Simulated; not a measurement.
# Ge4Hf4Te4, r2SCAN: a self-consistent calculation at fixed positions

Program: an electronic-structure code (development build), plane waves with its own PAW datasets. The cell is a crystal's, with a point defect. It was generated, and needn't be a real material.

## Input

Lengths are in Å, energies in eV and positions fractional. Keys for the starting density, mixing and convergence are left out.

```yaml
crystal:
  lattice:
    - [7.932981, -0.033069, -8.0e-06]
    - [-0.016534, 4.008388, -0.0167]
    - [-9.0e-06, -0.036681, 8.65793]
  atoms:
    - { symbol: Ge, position: [0.006305, 0.51507, 0.231125] }
    - { symbol: Hf, position: [0.490826, 0.376681, 0.247357] }
    - { symbol: Hf, position: [0.288009, 0.069, 0.784084] }
    - { symbol: Hf, position: [0.718025, 0.976001, 0.775184] }
    - { symbol: Te, position: [0.971958, 0.506253, 0.62373] }
    - { symbol: Te, position: [0.560754, 0.501941, 0.618738] }
    - { symbol: Te, position: [0.232634, 0.089912, 0.37667] }
    - { symbol: Te, position: [0.716133, 0.980969, 0.34832] }
    - { symbol: Ge, position: [0.001717, 0.000107, 0.985091] }
    - { symbol: Ge, position: [0.470633, 0.964633, 0.993704] }
    - { symbol: Ge, position: [0.240776, 0.452946, 0.9642] }
    - { symbol: Hf, position: [0.762144, 0.486304, 0.972416] }
kpoints:
  mp_grid: { grid: [3, 5, 2], shift: [0.5, 0.5, 0.5] }
magnetization:
  spin_polarized: false
scf:
  occupations: { method: fermi_dirac, width: 0.0475 }
  lower_state_search: "off"
hamiltonian:
  pseudopotentials: { kind: paw }
  xc: r2scan
basis:
  ecutwfc: 500
```

## Result

- Free energy: -108120.7290 eV per cell, -9010.0607 eV per atom (its zero depends on the PAW datasets)
- Energy extrapolated to zero smearing: -108120.7037 eV per cell
- Valence electrons: 224
- k-points at the start of the run: 15
- Spin: not polarised

Electrons near each atom are the smooth valence density's integral over a sphere (radii in Å: Ge 1.40, Hf 1.40, Te 1.40). The spheres may overlap, only waves up to 11 Å⁻¹ are summed, and the values aren't ionic charges.

| Atom | Electrons |
|---|---|
| Ge 1 | 12.63 |
| Hf 2 | 24.09 |
| Hf 3 | 24.24 |
| Hf 4 | 24.37 |
| Te 5 | 14.09 |
| Te 6 | 14.27 |
| Te 7 | 14.23 |
| Te 8 | 14.29 |
| Ge 9 | 13.04 |
| Ge 10 | 13.37 |
| Ge 11 | 13.35 |
| Hf 12 | 24.12 |

Long-wave Fourier components of the smooth valence density, as the integral over the cell of the density times exp(-iG·r), in electrons:

| h k l | d, Å | Re | Im |
|---|---|---|---|
| 0 0 1 | 8.658 | 34.0 | 17.5 |
| 1 0 0 | 7.933 | -19.5 | 14.6 |
| 1 0 -1 | 5.849 | 9.14 | -0.76 |
| 1 0 1 | 5.849 | -5.07 | 7.27 |
| 0 0 2 | 4.329 | -20.8 | 26.6 |
| 0 1 0 | 4.008 | 2.53 | -25.5 |
| 2 0 0 | 3.966 | -17.7 | -2.82 |
| 1 0 -2 | 3.800 | 12.6 | 8.59 |
| 1 0 2 | 3.800 | 26.4 | -1.14 |
| 0 1 -1 | 3.649 | 10.5 | -26.7 |
| 0 1 1 | 3.626 | -9.63 | 25.1 |
| 2 0 -1 | 3.606 | -10.3 | 53.4 |
| 2 0 1 | 3.606 | -16.3 | -27.3 |
| 1 -1 0 | 3.590 | 11.3 | -25.1 |

This state isn't known to be the ground state.
